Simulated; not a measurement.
# Pr4Y2, PBE: a self-consistent calculation at fixed positions

Program: an electronic-structure code (development build), plane waves with its own PAW datasets. The cell is a known structure type with other elements put in, then strained and with its atoms displaced. It was generated, and needn't be a real material.

## Input

Lengths are in Å, energies in eV and positions fractional. Keys for the starting density, mixing and convergence are left out.

```yaml
crystal:
  lattice:
    - [0.08631, 4.502958, 4.701068]
    - [4.488749, 0.130065, 4.657314]
    - [4.574597, 4.545051, 0.044217]
  atoms:
    - { symbol: Pr, position: [0.636811, 0.624668, 0.616612] }
    - { symbol: Pr, position: [0.119099, 0.62174, 0.616178] }
    - { symbol: Pr, position: [0.640771, 0.61511, 0.12029] }
    - { symbol: Pr, position: [0.616787, 0.118763, 0.63474] }
    - { symbol: "Y", position: [0.001259, 0.9919, 0.00864] }
    - { symbol: "Y", position: [0.233877, 0.250337, 0.266866] }
kpoints:
  mp_grid: { grid: [4, 4, 4], shift: [0.5, 0.5, 0.5] }
magnetization:
  spin_polarized: false
scf:
  occupations: { method: fermi_dirac }
  lower_state_search: "off"
hamiltonian:
  pseudopotentials: { kind: paw }
  xc: pbe
basis:
  ecutwfc: 420
```

## Result

- Free energy: -35433.3643 eV per cell, -5905.5607 eV per atom (its zero depends on the PAW datasets)
- Energy extrapolated to zero smearing: -35432.7001 eV per cell
- Valence electrons: 74
- k-points at the start of the run: 32
- Spin: not polarised

Electrons near each atom are the smooth valence density's integral over a sphere (radii in Å: Pr 1.40, Y 1.40). The spheres may overlap, only waves up to 11 Å⁻¹ are summed, and the values aren't ionic charges.

| Atom | Electrons |
|---|---|
| Pr 1 | 10.63 |
| Pr 2 | 10.66 |
| Pr 3 | 10.64 |
| Pr 4 | 10.66 |
| Y 5 | 8.78 |
| Y 6 | 8.79 |

Long-wave Fourier components of the smooth valence density, as its integral over the cell times exp(-iG·r), in electrons:

| h k l | d, Å | Re | Im |
|---|---|---|---|
| 1 1 1 | 5.335 | -4.22 | -6.53 |
| 0 0 1 | 5.268 | -6.34 | 4.80 |
| 1 0 0 | 5.197 | -3.31 | 6.31 |
| 0 1 0 | 5.131 | -5.58 | 5.36 |
| 1 1 0 | 4.656 | -2.29 | -0.44 |
| 0 1 1 | 4.486 | 0.57 | 0.80 |
| 1 0 1 | 4.456 | -0.49 | -0.49 |
| 2 1 1 | 3.251 | 11.5 | -0.07 |
| 1 0 -1 | 3.231 | 11.2 | 2.19 |
| 1 2 1 | 3.230 | 11.3 | 1.03 |
| 1 1 2 | 3.224 | 11.3 | -0.49 |
| 0 1 -1 | 3.189 | 11.2 | -0.14 |
| 1 -1 0 | 3.102 | 10.9 | -1.32 |
| 2 2 1 | 2.812 | 13.1 | -10.7 |

This state isn't known to be the ground state.
